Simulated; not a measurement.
# SnSe4Cu2Ag, a composed functional: a self-consistent calculation at fixed positions

Program: an electronic-structure code (development build), plane waves with its own PAW datasets. The cell is a known structure type with other elements put in, at an estimated volume. It was generated, and needn't be a real material.

## Input

Lengths are in Å, energies in eV and positions fractional. Keys for the starting density, mixing and convergence are left out.

```yaml
crystal:
  lattice:
    - [0.0, 5.689666, 0.0]
    - [5.689666, 0.0, 0.0]
    - [2.844833, 2.844833, -5.670361]
  atoms:
    - { symbol: Sn, position: [0.5, 0.5, 0.0] }
    - { symbol: Se, position: [0.6301, 0.6301, 0.2572] }
    - { symbol: Se, position: [0.3699, 0.8873, 0.7428] }
    - { symbol: Se, position: [0.1127, 0.1127, 0.2572] }
    - { symbol: Se, position: [0.8873, 0.3699, 0.7428] }
    - { symbol: Cu, position: [0.75, 0.25, 0.5] }
    - { symbol: Cu, position: [0.25, 0.75, 0.5] }
    - { symbol: Ag, position: [0.0, 0.0, 0.0] }
kpoints:
  mp_grid: { grid: [4, 4, 3], shift: [0.5, 0.5, 0.5] }
magnetization:
  spin_polarized: false
scf:
  occupations: { method: fermi_dirac }
  lower_state_search: "off"
hamiltonian:
  pseudopotentials: { kind: paw }
  xc: { exchange: r2scan, correlation: pbesol }
basis:
  ecutwfc: 500
```

## Result

- Free energy: -48870.5377 eV per cell, -6108.8172 eV per atom (its zero depends on the PAW datasets)
- Energy extrapolated to zero smearing: -48870.4767 eV per cell
- Valence electrons: 135
- k-points at the start of the run: 16
- Spin: not polarised

Electrons near each atom are the smooth valence density's integral over a sphere (radii in Å: Sn 1.40, Se 1.40, Cu 1.40, Ag 1.40). The spheres may overlap, only waves up to 11 Å⁻¹ are summed, and the values aren't ionic charges.

| Atom | Electrons |
|---|---|
| Sn 1 | 12.25 |
| Se 2 | 15.22 |
| Se 3 | 15.22 |
| Se 4 | 15.22 |
| Se 5 | 15.22 |
| Cu 6 | 18.52 |
| Cu 7 | 18.52 |
| Ag 8 | 18.37 |

Long-wave Fourier components of the smooth valence density, as its integral over the cell times exp(-iG·r), in electrons:

| h k l | d, Å | Re | Im |
|---|---|---|---|
| 0 0 1 | 5.670 | -9.18 | 0.00 |
| 0 1 0 | 5.085 | 7.25 | 0.00 |
| 0 1 1 | 5.085 | 7.25 | 0.00 |
| 1 0 0 | 5.085 | 7.25 | 0.00 |
| 1 0 1 | 5.085 | 7.25 | 0.00 |
| 1 1 1 | 4.023 | -7.49 | 0.00 |
| 1 -1 0 | 4.023 | -7.49 | 0.00 |
| 1 1 0 | 3.281 | 52.3 | -45.9 |
| 1 1 2 | 3.281 | 52.3 | 45.9 |
| 1 -1 1 | 3.281 | 52.3 | -45.9 |
| 1 -1 -1 | 3.281 | 52.3 | 45.9 |
| 0 1 2 | 3.149 | 2.91 | 0.00 |
| 0 1 -1 | 3.149 | 2.91 | 0.00 |
| 1 0 2 | 3.149 | 2.91 | 0.00 |

This state isn't known to be the ground state.
